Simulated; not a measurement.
# BiH3, a composed functional: a self-consistent calculation at fixed positions

Program: an electronic-structure code (development build), plane waves with its own PAW datasets. The system is an isolated atom, molecule or cluster in a periodic box.

## Input

Lengths are in Å, energies in eV and positions fractional. Keys for the starting density, mixing and convergence are left out.

```yaml
crystal:
  lattice:
    - [10.918791, 0.0, 0.0]
    - [0.0, 10.918791, 0.0]
    - [0.0, 0.0, 10.918791]
  atoms:
    - { symbol: Bi, position: [0.5, 0.5, 0.5], spin: 1.0 }
    - { symbol: H, position: [0.661319484, 0.5, 0.5] }
    - { symbol: H, position: [0.419340258, 0.639706772, 0.5] }
    - { symbol: H, position: [0.419340258, 0.360293228, 0.5] }
kpoints:
  mp_grid: { grid: [1, 1, 1], shift: [0.0, 0.0, 0.0] }
magnetization:
  spin_polarized: true
scf:
  occupations: { method: fermi_dirac, width: 0.0508 }
hamiltonian:
  pseudopotentials: { kind: paw }
  xc: { exchange: rpw86, correlation: lda }
basis:
  ecutwfc: 420
total_charge: 1
```

## Result

- Free energy: -12621.2623 eV per cell, -3155.3156 eV per atom (its zero depends on the PAW datasets)
- Energy extrapolated to zero smearing: -12621.2620 eV per cell
- Valence electrons: 17
- k-points at the start of the run: 1
- Spin: collinear
- Total spin moment of the cell: about 1.0 μB

Electrons near each atom are the smooth valence density's integral over a sphere (radii in Å: Bi 1.40, H 0.66). The spheres may overlap, only waves up to 11 Å⁻¹ are summed, and the values aren't ionic charges. The spin moments are the program's own, from other spheres that don't overlap.

| Atom | Electrons | Spin moment, μB |
|---|---|---|
| Bi 1 | 12.88 | 0.04 |
| H 2 | 0.60 | 0.00 |
| H 3 | 0.60 | 0.00 |
| H 4 | 0.60 | 0.00 |

Long-wave Fourier components of the smooth valence density, as its integral over the cell times exp(-iG·r), in electrons:

| h k l | d, Å | Re | Im |
|---|---|---|---|
| 0 0 1 | 10.919 | -16.2 | 0.00 |
| 0 1 0 | 10.919 | -15.6 | 0.00 |
| 1 0 0 | 10.919 | -15.6 | -0.10 |
| 0 1 1 | 7.721 | 14.9 | 0.00 |
| 0 1 -1 | 7.721 | 14.9 | 0.00 |
| 1 0 1 | 7.721 | 14.9 | 0.10 |
| 1 0 -1 | 7.721 | 14.9 | 0.10 |
| 1 1 0 | 7.721 | 14.4 | -0.19 |
| 1 -1 0 | 7.721 | 14.4 | -0.19 |
| 1 1 1 | 6.304 | -13.7 | 0.18 |
| 1 1 -1 | 6.304 | -13.7 | 0.18 |
| 1 -1 1 | 6.304 | -13.7 | 0.18 |
| 1 -1 -1 | 6.304 | -13.7 | 0.18 |
| 0 0 2 | 5.459 | 14.1 | 0.00 |

This state isn't known to be the ground state.
